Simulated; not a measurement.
# Nb4P6, PBE: a self-consistent calculation at fixed positions

Program: an electronic-structure code (development build), plane waves with its own PAW datasets. The cell is a known structure type with other elements put in, at an estimated volume. It was generated, and needn't be a real material.

## Input

Lengths are in Å, energies in eV and positions fractional. Keys for the starting density, mixing and convergence are left out.

```yaml
crystal:
  lattice:
    - [5.980144, 0.0, 0.0]
    - [0.0, 3.157898, 0.0]
    - [-1.962412, 0.0, 8.243733]
  atoms:
    - { symbol: Nb, position: [0.1138, 0.25, 0.6369] }
    - { symbol: Nb, position: [0.8862, 0.75, 0.3631] }
    - { symbol: P, position: [0.9733, 0.25, 0.1564] }
    - { symbol: P, position: [0.0267, 0.75, 0.8436] }
    - { symbol: P, position: [0.7279, 0.25, 0.5144] }
    - { symbol: P, position: [0.2721, 0.75, 0.4856] }
    - { symbol: Nb, position: [0.3147, 0.25, 0.0036] }
    - { symbol: Nb, position: [0.6853, 0.75, 0.9964] }
    - { symbol: P, position: [0.5211, 0.25, 0.7967] }
    - { symbol: P, position: [0.4789, 0.75, 0.2033] }
kpoints:
  mp_grid: { grid: [3, 6, 3], shift: [0.0, 0.5, 0.5] }
magnetization:
  spin_polarized: false
scf:
  occupations: { method: fermi_dirac }
  lower_state_search: "off"
hamiltonian:
  pseudopotentials: { kind: paw }
  xc: pbe
basis:
  ecutwfc: 420
```

## Result

- Free energy: -22744.8576 eV per cell, -2274.4858 eV per atom (its zero depends on the PAW datasets)
- Energy extrapolated to zero smearing: -22744.7589 eV per cell
- Valence electrons: 82
- k-points at the start of the run: 15
- Spin: not polarised

Electrons near each atom are the smooth valence density's integral over a sphere (radii in Å: Nb 1.40, P 1.39). The spheres may overlap, only waves up to 11 Å⁻¹ are summed, and the values aren't ionic charges.

| Atom | Electrons |
|---|---|
| Nb 1 | 12.00 |
| Nb 2 | 12.00 |
| P 3 | 4.87 |
| P 4 | 4.87 |
| P 5 | 4.90 |
| P 6 | 4.90 |
| Nb 7 | 12.00 |
| Nb 8 | 12.00 |
| P 9 | 5.04 |
| P 10 | 5.04 |

Long-wave Fourier components of the smooth valence density, as its integral over the cell times exp(-iG·r), in electrons:

| h k l | d, Å | Re | Im |
|---|---|---|---|
| 0 0 1 | 8.244 | 6.88 | 0.00 |
| 1 0 0 | 5.818 | 6.60 | 0.00 |
| 1 0 -1 | 5.376 | -25.0 | 0.00 |
| 1 0 1 | 4.306 | -5.90 | 0.00 |
| 0 0 2 | 4.122 | 14.0 | 0.00 |
| 1 0 -2 | 3.804 | 3.38 | 0.00 |
| 1 0 2 | 3.047 | -14.5 | 0.00 |
| 2 0 -1 | 2.967 | -16.5 | 0.00 |
| 0 1 1 | 2.949 | 10.5 | 0.00 |
| 0 1 -1 | 2.949 | -10.5 | 0.00 |
| 2 0 0 | 2.909 | -4.10 | 0.00 |
| 1 1 0 | 2.775 | -15.8 | 0.00 |
| 1 -1 0 | 2.775 | 15.8 | 0.00 |
| 0 0 3 | 2.748 | 14.6 | 0.00 |

This state isn't known to be the ground state.
